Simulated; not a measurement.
# Nd2NTl3Al, r2SCAN: a self-consistent calculation at fixed positions

Program: an electronic-structure code (development build), plane waves with its own PAW datasets. The cell is a known structure type with other elements put in, at an estimated volume. It was generated, and needn't be a real material.

## Input

Lengths are in Å, energies in eV and positions fractional. Keys for the starting density, mixing and convergence are left out.

```yaml
crystal:
  lattice:
    - [0.0, 4.38818, 0.0]
    - [4.38818, 0.0, 0.0]
    - [2.19409, 2.19409, -7.42109]
  atoms:
    - { symbol: Nd, position: [0.6517, 0.6517, 0.6966] }
    - { symbol: "N", position: [0.17, 0.17, 0.66] }
    - { symbol: Tl, position: [0.5086, 0.0086, 0.9828] }
    - { symbol: Tl, position: [0.0086, 0.5086, 0.9828] }
    - { symbol: Al, position: [0.0, 0.0, 0.0] }
    - { symbol: Tl, position: [0.8335, 0.8335, 0.333] }
    - { symbol: Nd, position: [0.3649, 0.3649, 0.2702] }
kpoints:
  mp_grid: { grid: [4, 4, 3], shift: [0.0, 0.0, 0.5] }
magnetization:
  spin_polarized: false
scf:
  occupations: { method: gaussian, width: 0.0173 }
  lower_state_search: standard
hamiltonian:
  pseudopotentials: { kind: paw }
  xc: r2scan
basis:
  ecutwfc: 500
```

## Result

- Free energy: -49977.9479 eV per cell, -7139.7068 eV per atom (its zero depends on the PAW datasets)
- Energy extrapolated to zero smearing: -49977.9455 eV per cell
- Valence electrons: 75
- k-points at the start of the run: 17
- Spin: not polarised

Electrons near each atom are the smooth valence density's integral over a sphere (radii in Å: Nd 1.40, N 1.02, Tl 1.40, Al 1.40). The spheres may overlap, only waves up to 11 Å⁻¹ are summed, and the values aren't ionic charges.

| Atom | Electrons |
|---|---|
| Nd 1 | 11.58 |
| N 2 | 4.41 |
| Tl 3 | 12.01 |
| Tl 4 | 12.01 |
| Al 5 | 3.80 |
| Tl 6 | 11.70 |
| Nd 7 | 11.63 |

Long-wave Fourier components of the smooth valence density, as its integral over the cell times exp(-iG·r), in electrons:

| h k l | d, Å | Re | Im |
|---|---|---|---|
| 0 0 1 | 7.421 | 11.4 | -4.11 |
| 0 1 0 | 4.208 | -3.35 | 4.87 |
| 0 1 1 | 4.208 | -3.35 | -4.87 |
| 1 0 0 | 4.208 | -3.35 | 4.87 |
| 1 0 1 | 4.208 | -3.35 | -4.87 |
| 0 0 2 | 3.711 | -2.85 | 4.24 |
| 0 1 2 | 3.283 | 2.37 | 1.78 |
| 0 1 -1 | 3.283 | 2.37 | -1.79 |
| 1 0 2 | 3.283 | 2.37 | 1.78 |
| 1 0 -1 | 3.283 | 2.37 | -1.79 |
| 1 1 1 | 3.103 | 10.5 | 0.00 |
| 1 -1 0 | 3.103 | 10.5 | 0.00 |
| 1 1 0 | 2.863 | -20.4 | 4.57 |
| 1 1 2 | 2.863 | -20.4 | -4.57 |

This state isn't known to be the ground state.
